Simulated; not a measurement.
# MoBr4, r2SCANh: a self-consistent calculation at fixed positions

Program: an electronic-structure code (development build), plane waves with its own PAW datasets. The system is an isolated atom, molecule or cluster in a periodic box.

## Input

Lengths are in Å, energies in eV and positions fractional. Keys for the starting density, mixing and convergence are left out.

```yaml
crystal:
  lattice:
    - [13.242087, 0.0, 0.0]
    - [0.0, 13.685957, 0.0]
    - [0.0, 0.0, 13.198174]
  atoms:
    - { symbol: Mo, position: [0.450677519, 0.49136731, 0.437279765], spin: 2 }
    - { symbol: Br, position: [0.36941771, 0.658808146, 0.371168149] }
    - { symbol: Br, position: [0.352628491, 0.341191854, 0.35380175] }
    - { symbol: Br, position: [0.421638529, 0.478161873, 0.64619825] }
    - { symbol: Br, position: [0.647371509, 0.486628262, 0.393781978] }
kpoints:
  mp_grid: { grid: [1, 1, 1], shift: [0, 0, 0] }
magnetization:
  spin_polarized: true
scf:
  occupations: { method: gaussian, width: 0.0175 }
hamiltonian:
  pseudopotentials: { kind: paw }
  xc: r2scanh
basis:
  ecutwfc: 500
```

## Result

- Free energy: -16138.2350 eV per cell, -3227.6470 eV per atom (its zero depends on the PAW datasets)
- Valence electrons: 42
- k-points at the start of the run: 1
- Spin: collinear
- Total spin moment of the cell: about 2.0 μB

Electrons near each atom are the smooth valence density's integral over a sphere (radii in Å: Mo 1.40, Br 1.40). The spheres may overlap, only waves up to 11 Å⁻¹ are summed, and the values aren't ionic charges. The spin moments are the program's own, from other spheres that don't overlap.

| Atom | Electrons | Spin moment, μB |
|---|---|---|
| Mo 1 | 11.90 | 1.81 |
| Br 2 | 5.96 | -0.04 |
| Br 3 | 5.96 | -0.03 |
| Br 4 | 5.93 | -0.06 |
| Br 5 | 5.96 | -0.03 |

Long-wave Fourier components of the smooth valence density, as its integral over the cell times exp(-iG·r), in electrons:

| h k l | d, Å | Re | Im |
|---|---|---|---|
| 0 1 0 | 13.686 | -34.0 | -2.21 |
| 1 0 0 | 13.242 | -31.2 | -12.1 |
| 0 0 1 | 13.198 | -30.3 | -14.0 |
| 1 1 0 | 9.517 | 25.5 | 8.48 |
| 1 -1 0 | 9.517 | 26.7 | 5.83 |
| 0 1 1 | 9.500 | 24.9 | 10.2 |
| 0 1 -1 | 9.500 | 25.5 | -7.92 |
| 1 0 1 | 9.348 | 19.7 | 16.5 |
| 1 0 -1 | 9.348 | 26.4 | -1.00 |
| 1 1 1 | 7.719 | -19.9 | -11.1 |
| 1 1 -1 | 7.719 | -19.5 | 0.26 |
| 1 -1 1 | 7.719 | -19.5 | -9.73 |
| 1 -1 -1 | 7.719 | -20.0 | 1.84 |
| 0 2 0 | 6.843 | 18.5 | 3.87 |

This state isn't known to be the ground state.
